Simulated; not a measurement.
# K2Ca2Se2, PBE: a self-consistent calculation at fixed positions

Program: an electronic-structure code (development build), plane waves with its own PAW datasets. The cell is a known structure type with other elements put in, at an estimated volume. It was generated, and needn't be a real material.

## Input

Lengths are in Å, energies in eV and positions fractional. Keys for the starting density, mixing and convergence are left out.

```yaml
crystal:
  lattice:
    - [3.291475, 4.09868, 0.0]
    - [3.291475, -4.09868, 0.0]
    - [0.0, 0.0, -6.808507]
  atoms:
    - { symbol: K, position: [0.373, 0.627, 0.75] }
    - { symbol: K, position: [0.627, 0.373, 0.25] }
    - { symbol: Ca, position: [0.0, 0.0, 0.0] }
    - { symbol: Ca, position: [0.0, 0.0, 0.5] }
    - { symbol: Se, position: [0.792, 0.208, 0.75] }
    - { symbol: Se, position: [0.208, 0.792, 0.25] }
kpoints:
  mp_grid: { grid: [4, 4, 3], shift: [0.5, 0.5, 0.0] }
magnetization:
  spin_polarized: false
scf:
  occupations: { method: fermi_dirac }
  lower_state_search: "off"
hamiltonian:
  pseudopotentials: { kind: paw }
  xc: pbe
basis:
  ecutwfc: 420
```

## Result

- Free energy: -17649.9549 eV per cell, -2941.6591 eV per atom (its zero depends on the PAW datasets)
- Energy extrapolated to zero smearing: -17649.9216 eV per cell
- Valence electrons: 70
- k-points at the start of the run: 12
- Spin: not polarised

Electrons near each atom are the smooth valence density's integral over a sphere (radii in Å: K 1.40, Ca 1.40, Se 1.40). The spheres may overlap, only waves up to 11 Å⁻¹ are summed, and the values aren't ionic charges.

| Atom | Electrons |
|---|---|
| K 1 | 7.87 |
| K 2 | 7.87 |
| Ca 3 | 8.84 |
| Ca 4 | 8.84 |
| Se 5 | 15.25 |
| Se 6 | 15.25 |

Long-wave Fourier components of the smooth valence density, as its integral over the cell times exp(-iG·r), in electrons:

| h k l | d, Å | Re | Im |
|---|---|---|---|
| 0 1 0 | 5.133 | 13.3 | 0.00 |
| 1 0 0 | 5.133 | 13.3 | 0.00 |
| 1 -1 0 | 4.099 | -8.83 | 0.00 |
| 0 1 1 | 4.099 | 16.1 | 0.00 |
| 0 1 -1 | 4.099 | -16.1 | 0.00 |
| 1 0 1 | 4.099 | -16.1 | 0.00 |
| 1 0 -1 | 4.099 | 16.1 | 0.00 |
| 1 -1 1 | 3.511 | -23.6 | 0.00 |
| 1 -1 -1 | 3.511 | 23.6 | 0.00 |
| 0 0 2 | 3.404 | -22.8 | 0.00 |
| 1 1 0 | 3.292 | 46.5 | 0.00 |
| 0 1 2 | 2.837 | 11.8 | 0.00 |
| 0 1 -2 | 2.837 | 11.8 | 0.00 |
| 1 0 2 | 2.837 | 11.8 | 0.00 |

This state isn't known to be the ground state.
